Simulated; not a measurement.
# Sn2Yb2O2, PBE: a self-consistent calculation at fixed positions

Program: an electronic-structure code (development build), plane waves with its own PAW datasets. The cell is a known structure type with other elements put in, at an estimated volume. It was generated, and needn't be a real material.

## Input

Lengths are in Å, energies in eV and positions fractional. Keys for the starting density, mixing and convergence are left out.

```yaml
crystal:
  lattice:
    - [3.66978571, 0.0, 0.0]
    - [0.0, 3.66978571, 0.0]
    - [0.0, 0.0, 8.05671634]
  atoms:
    - { symbol: Sn, position: [0.0, 0.5, 0.67] }
    - { symbol: Sn, position: [0.5, 0.0, 0.33] }
    - { symbol: Yb, position: [0.0, 0.5, 0.133] }
    - { symbol: Yb, position: [0.5, 0.0, 0.867] }
    - { symbol: O, position: [0.0, 0.0, 0.0] }
    - { symbol: O, position: [0.5, 0.5, 0.0] }
kpoints:
  mp_grid: { grid: [5, 5, 3], shift: [0.0, 0.0, 0.5] }
magnetization:
  spin_polarized: true
scf:
  occupations: { method: fermi_dirac }
hamiltonian:
  pseudopotentials: { kind: paw }
  xc: pbe
total_charge: -1
basis:
  ecutwfc: 420
```

## Result

- Free energy: -40763.1512 eV per cell, -6793.8585 eV per atom (its zero depends on the PAW datasets)
- Energy extrapolated to zero smearing: -40763.0649 eV per cell
- Valence electrons: 89
- k-points at the start of the run: 12
- Spin: collinear, with every site's spin moment under 0.01 μB

Electrons near each atom are the smooth valence density's integral over a sphere (radii in Å: Sn 1.40, Yb 1.40, O 0.95). The spheres may overlap, only waves up to 11 Å⁻¹ are summed, and the values aren't ionic charges.

| Atom | Electrons |
|---|---|
| Sn 1 | 12.31 |
| Sn 2 | 12.31 |
| Yb 3 | 22.71 |
| Yb 4 | 22.71 |
| O 5 | 5.87 |
| O 6 | 5.87 |

Long-wave Fourier components of the smooth valence density, as its integral over the cell times exp(-iG·r), in electrons:

| h k l | d, Å | Re | Im |
|---|---|---|---|
| 0 0 1 | 8.057 | 29.4 | 0.00 |
| 0 0 2 | 4.028 | -4.31 | 0.00 |
| 0 1 1 | 3.340 | 0.00 | 10.4 |
| 0 1 -1 | 3.340 | 0.00 | -10.4 |
| 1 0 1 | 3.340 | 0.00 | -10.4 |
| 1 0 -1 | 3.340 | 0.00 | 10.4 |
| 0 1 2 | 2.713 | 0.00 | 43.2 |
| 0 1 -2 | 2.713 | 0.00 | -43.2 |
| 1 0 2 | 2.713 | 0.00 | -43.2 |
| 1 0 -2 | 2.713 | 0.00 | 43.2 |
| 0 0 3 | 2.686 | -1.60 | 0.00 |
| 1 1 0 | 2.595 | -35.7 | 0.00 |
| 1 -1 0 | 2.595 | -35.7 | 0.00 |
| 1 1 1 | 2.470 | -5.06 | 0.00 |

This state isn't known to be the ground state.
